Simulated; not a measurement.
# O7SrBi2B2, r2SCAN: a self-consistent calculation at fixed positions

Program: an electronic-structure code (development build), plane waves with its own PAW datasets. The cell is a known structure type with other elements put in, then strained and with its atoms displaced. It was generated, and needn't be a real material.

## Input

Lengths are in Å, energies in eV and positions fractional. Keys for the starting density, mixing and convergence are left out.

```yaml
crystal:
  lattice:
    - [2.585971, 4.577705, 0.032106]
    - [-2.590548, 4.580348, -0.012642]
    - [0.074331, -3.034397, 8.582067]
  atoms:
    - { symbol: O, position: [0.467019, 0.502017, 0.500304] }
    - { symbol: O, position: [0.355575, 0.928877, 0.794312] }
    - { symbol: O, position: [0.54523, 0.297065, 0.804464] }
    - { symbol: O, position: [0.96116, 0.496189, 0.797397] }
    - { symbol: O, position: [0.513511, 0.033198, 0.21481] }
    - { symbol: O, position: [0.05376, 0.678804, 0.220109] }
    - { symbol: O, position: [0.701886, 0.470845, 0.214888] }
    - { symbol: Sr, position: [0.968644, 0.053451, 0.002811] }
    - { symbol: Bi, position: [0.578436, 0.564087, 0.70282] }
    - { symbol: Bi, position: [0.445014, 0.406077, 0.280462] }
    - { symbol: B, position: [0.733334, 0.749823, 0.206672] }
    - { symbol: B, position: [0.303495, 0.247439, 0.799464] }
kpoints:
  mp_grid: { grid: [4, 4, 2], shift: [0.5, 0.0, 0.5] }
magnetization:
  spin_polarized: false
scf:
  occupations: { method: fermi_dirac }
  lower_state_search: "off"
hamiltonian:
  pseudopotentials: { kind: paw }
  xc: r2scan
basis:
  ecutwfc: 500
```

## Result

- Free energy: -32659.2208 eV per cell, -2721.6017 eV per atom (its zero depends on the PAW datasets)
- Energy extrapolated to zero smearing: -32659.1984 eV per cell
- Valence electrons: 88
- k-points at the start of the run: 16
- Spin: not polarised

Electrons near each atom are the smooth valence density's integral over a sphere (radii in Å: O 0.95, Sr 1.40, Bi 1.40, B 1.15). The spheres may overlap, only waves up to 11 Å⁻¹ are summed, and the values aren't ionic charges.

| Atom | Electrons |
|---|---|
| O 1 | 6.06 |
| O 2 | 6.03 |
| O 3 | 5.94 |
| O 4 | 5.89 |
| O 5 | 6.19 |
| O 6 | 5.95 |
| O 7 | 5.94 |
| Sr 8 | 7.96 |
| Bi 9 | 14.63 |
| Bi 10 | 14.58 |
| B 11 | 4.37 |
| B 12 | 3.91 |

Long-wave Fourier components of the smooth valence density, as its integral over the cell times exp(-iG·r), in electrons:

| h k l | d, Å | Re | Im |
|---|---|---|---|
| 0 0 1 | 8.588 | 6.74 | -0.95 |
| 1 1 -1 | 4.505 | -24.7 | -1.04 |
| 1 0 0 | 4.450 | -24.2 | 4.08 |
| 0 1 0 | 4.431 | -22.4 | -4.10 |
| 1 1 0 | 4.320 | 14.5 | 0.81 |
| 0 0 2 | 4.294 | -37.0 | 0.59 |
| 0 1 -1 | 4.272 | 15.5 | -2.66 |
| 1 0 -1 | 4.229 | 13.9 | 2.99 |
| 1 1 -2 | 3.724 | 14.6 | 0.98 |
| 1 0 1 | 3.721 | 13.0 | 1.18 |
| 0 1 1 | 3.671 | 12.5 | -3.05 |
| 1 1 1 | 3.430 | 12.5 | -0.93 |
| 0 1 -2 | 3.415 | 9.08 | -1.72 |
| 1 0 -2 | 3.363 | 11.4 | -2.73 |

This state isn't known to be the ground state.
